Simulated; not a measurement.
# RhNbSn, a composed functional: a self-consistent calculation at fixed positions

Program: an electronic-structure code (development build), plane waves with its own PAW datasets. The cell is a crystal's, with a point defect. It was generated, and needn't be a real material.

## Input

Lengths are in Å, energies in eV and positions fractional. Keys for the starting density, mixing and convergence are left out.

```yaml
crystal:
  lattice:
    - [-0.016994, 3.037079, 3.160304]
    - [2.961292, 0.017159, 3.126151]
    - [2.987671, 3.029304, -0.00922]
  atoms:
    - { symbol: Rh, position: [0.227363, 0.28102, 0.207758] }
    - { symbol: Nb, position: [0.953347, 0.016805, 0.961779] }
    - { symbol: Sn, position: [0.527684, 0.477894, 0.512329] }
kpoints:
  mp_grid: { grid: [5, 5, 5], shift: [0.0, 0.5, 0.0] }
magnetization:
  spin_polarized: false
scf:
  occupations: { method: gaussian, width: 0.0114 }
  lower_state_search: "off"
hamiltonian:
  pseudopotentials: { kind: paw }
  xc:
    exchange: { pbe: { weight: 1.0, kappa: 1.14, mu: 0.2727 } }
    correlation: pbe
basis:
  ecutwfc: 420
```

## Result

- Free energy: -17115.4595 eV per cell, -5705.1532 eV per atom (its zero depends on the PAW datasets)
- Energy extrapolated to zero smearing: -17115.4595 eV per cell
- Valence electrons: 44
- k-points at the start of the run: 63
- Spin: not polarised

Electrons near each atom are the smooth valence density's integral over a sphere (radii in Å: Rh 1.40, Nb 1.40, Sn 1.40). The spheres may overlap, only waves up to 11 Å⁻¹ are summed, and the values aren't ionic charges.

| Atom | Electrons |
|---|---|
| Rh 1 | 16.76 |
| Nb 2 | 11.42 |
| Sn 3 | 12.67 |

Long-wave Fourier components of the smooth valence density, as the integral over the cell of the density times exp(-iG·r), in electrons:

| h k l | d, Å | Re | Im |
|---|---|---|---|
| 1 0 0 | 3.543 | 0.18 | -8.09 |
| 0 0 1 | 3.532 | 1.66 | -9.07 |
| 1 1 1 | 3.518 | -4.55 | 16.2 |
| 0 1 0 | 3.492 | -3.65 | -13.9 |
| 1 1 0 | 3.147 | 4.34 | 1.64 |
| 1 0 1 | 3.025 | 3.88 | -2.85 |
| 0 1 1 | 2.983 | 4.09 | 0.65 |
| 2 1 1 | 2.190 | 16.0 | 3.87 |
| 1 0 -1 | 2.180 | 17.6 | -1.25 |
| 0 1 -1 | 2.172 | 16.4 | -3.55 |
| 1 2 1 | 2.150 | 17.2 | 1.63 |
| 1 1 2 | 2.127 | 15.2 | 4.85 |
| 1 -1 0 | 2.120 | 15.9 | 2.25 |
| 2 1 0 | 1.893 | -2.26 | 8.52 |

This state isn't known to be the ground state.
